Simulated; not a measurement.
# Sr2F8Cu2, PBE +U: a self-consistent calculation at fixed positions

Program: an electronic-structure code (development build), plane waves with its own PAW datasets. The cell is strained, with displaced atoms. It was generated, and needn't be a real material.

## Input

Lengths are in Å, energies in eV and positions fractional. Keys for the starting density, mixing and convergence are left out.

```yaml
crystal:
  lattice:
    - [-0.231089, 5.752652, -0.166598]
    - [5.819957, -0.231089, -0.029625]
    - [2.822448, 2.918315, -5.482924]
  atoms:
    - { symbol: Sr, position: [0.253377, 0.271187, 0.4764] }
    - { symbol: Sr, position: [0.719743, 0.736393, 0.50395] }
    - { symbol: F, position: [0.776684, 0.285654, 0.758338] }
    - { symbol: F, position: [0.279923, 0.464968, 0.737333] }
    - { symbol: F, position: [0.465637, 0.949537, 0.765291] }
    - { symbol: F, position: [0.97081, 0.765286, 0.75876] }
    - { symbol: F, position: [0.714688, 0.534533, 0.229215] }
    - { symbol: F, position: [0.247618, 0.720543, 0.23956] }
    - { symbol: F, position: [0.075853, 0.237058, 0.230809] }
    - { symbol: F, position: [0.544471, 0.06226, 0.254261] }
    - { symbol: Cu, position: [0.486854, 0.018044, 0.987206] }
    - { symbol: Cu, position: [0.005937, 0.482009, 0.990387] }
kpoints:
  mp_grid: { grid: [4, 4, 4], shift: [0.0, 0.5, 0.5] }
magnetization:
  spin_polarized: true
scf:
  occupations: { method: fermi_dirac }
hamiltonian:
  pseudopotentials: { kind: paw }
  xc: pbe
  hubbard:
    projectors: all-electron-ortho-atomic
    sites: [{ species: Cu, l: d, u_eff: 1.63 }]
basis:
  ecutwfc: 420
```

## Result

- Free energy: -26814.6634 eV per cell, -2234.5553 eV per atom (its zero depends on the PAW datasets)
- Energy extrapolated to zero smearing: -26814.6630 eV per cell
- Valence electrons: 114
- k-points at the start of the run: 32
- Spin: collinear
- Total spin moment of the cell: about 2.0 μB

Electrons near each atom are the smooth valence density's integral over a sphere (radii in Å: Sr 1.40, F 0.96, Cu 1.40). The spheres may overlap, only waves up to 11 Å⁻¹ are summed, and the values aren't ionic charges. The spin moments are the program's own, from other spheres that don't overlap.

| Atom | Electrons | Spin moment, μB |
|---|---|---|
| Sr 1 | 8.04 | 0.00 |
| Sr 2 | 7.98 | 0.00 |
| F 3 | 6.77 | 0.06 |
| F 4 | 6.77 | 0.06 |
| F 5 | 6.75 | 0.09 |
| F 6 | 6.71 | 0.08 |
| F 7 | 6.72 | 0.06 |
| F 8 | 6.77 | 0.06 |
| F 9 | 6.71 | 0.06 |
| F 10 | 6.70 | 0.06 |
| Cu 11 | 19.93 | 0.69 |
| Cu 12 | 19.14 | 0.72 |

Long-wave Fourier components of the smooth valence density, as the integral over the cell of the density times exp(-iG·r), in electrons:

| h k l | d, Å | Re | Im |
|---|---|---|---|
| 0 0 1 | 5.378 | 22.1 | 1.49 |
| 1 0 1 | 5.186 | -0.16 | 0.35 |
| 0 1 1 | 5.138 | -1.32 | -3.22 |
| 0 1 0 | 5.080 | -3.52 | -4.20 |
| 1 0 0 | 4.939 | -3.36 | -3.68 |
| 1 -1 0 | 4.253 | -34.0 | 0.63 |
| 1 1 1 | 3.924 | -33.1 | -2.74 |
| 1 -1 1 | 3.392 | -40.4 | -6.89 |
| 1 -1 -1 | 3.283 | -40.1 | 1.87 |
| 1 1 2 | 3.248 | -39.7 | -7.88 |
| 1 0 2 | 3.123 | 1.31 | -2.23 |
| 1 1 0 | 3.098 | -39.9 | -1.19 |
| 0 1 2 | 3.069 | 1.80 | 1.23 |
| 0 1 -1 | 3.032 | 3.28 | -3.46 |

This state isn't known to be the ground state.
